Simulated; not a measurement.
# Tl8O4, r2SCAN: a self-consistent calculation at fixed positions

Program: an electronic-structure code (development build), plane waves with its own PAW datasets. The cell is strained, with displaced atoms. It was generated, and needn't be a real material.

## Input

Lengths are in Å, energies in eV and positions fractional. Keys for the starting density, mixing and convergence are left out.

```yaml
crystal:
  lattice:
    - [5.010893, 2.866201, -0.051084]
    - [-1.730928, 2.971215, 0.12268]
    - [1.358616, 1.283638, 12.703815]
  atoms:
    - { symbol: Tl, position: [0.209046, 0.474764, 0.861119] }
    - { symbol: Tl, position: [0.66177, 0.94584, 0.874497] }
    - { symbol: Tl, position: [0.299784, 0.958409, 0.127214] }
    - { symbol: Tl, position: [0.758576, 0.509765, 0.148142] }
    - { symbol: Tl, position: [0.345878, 0.514119, 0.364136] }
    - { symbol: Tl, position: [0.844871, 0.006267, 0.370453] }
    - { symbol: Tl, position: [0.131156, 0.995228, 0.635986] }
    - { symbol: Tl, position: [0.610732, 0.433787, 0.62975] }
    - { symbol: O, position: [0.067429, 0.463636, 0.27538] }
    - { symbol: O, position: [0.591925, 0.03777, 0.246824] }
    - { symbol: O, position: [0.421684, 0.985084, 0.746425] }
    - { symbol: O, position: [0.934487, 0.462687, 0.744114] }
kpoints:
  mp_grid: { grid: [3, 5, 2], shift: [0.5, 0.0, 0.0] }
magnetization:
  spin_polarized: false
scf:
  occupations: { method: fermi_dirac }
  lower_state_search: "off"
hamiltonian:
  pseudopotentials: { kind: paw }
  xc: r2scan
basis:
  ecutwfc: 500
```

## Result

- Free energy: -93938.4729 eV per cell, -7828.2061 eV per atom (its zero depends on the PAW datasets)
- Energy extrapolated to zero smearing: -93938.4670 eV per cell
- Valence electrons: 128
- k-points at the start of the run: 16
- Spin: not polarised

Electrons near each atom are the smooth valence density's integral over a sphere (radii in Å: Tl 1.40, O 0.95). The spheres may overlap, only waves up to 11 Å⁻¹ are summed, and the values aren't ionic charges.

| Atom | Electrons |
|---|---|
| Tl 1 | 11.30 |
| Tl 2 | 11.27 |
| Tl 3 | 11.23 |
| Tl 4 | 11.38 |
| Tl 5 | 11.38 |
| Tl 6 | 11.36 |
| Tl 7 | 11.32 |
| Tl 8 | 11.30 |
| O 9 | 5.66 |
| O 10 | 5.69 |
| O 11 | 5.68 |
| O 12 | 5.59 |

Long-wave Fourier components of the smooth valence density, as the integral over the cell of the density times exp(-iG·r), in electrons:

| h k l | d, Å | Re | Im |
|---|---|---|---|
| 0 0 1 | 12.696 | -1.78 | -0.45 |
| 0 0 2 | 6.348 | -31.9 | 1.19 |
| 1 0 0 | 5.721 | -5.91 | -1.26 |
| 1 0 1 | 5.498 | 0.30 | -0.80 |
| 1 0 -1 | 4.973 | -8.58 | 0.09 |
| 1 0 2 | 4.564 | 0.10 | 2.05 |
| 0 0 3 | 4.232 | 2.57 | 1.02 |
| 1 0 -2 | 3.993 | -1.75 | -2.18 |
| 1 0 3 | 3.643 | 0.83 | -4.71 |
| 0 1 0 | 3.432 | 0.16 | -1.44 |
| 0 1 1 | 3.373 | 3.04 | 5.72 |
| 0 1 -1 | 3.256 | -0.55 | 3.45 |
| 1 0 -3 | 3.204 | 7.82 | -0.46 |
| 0 0 4 | 3.174 | -38.7 | 0.64 |

This state isn't known to be the ground state.
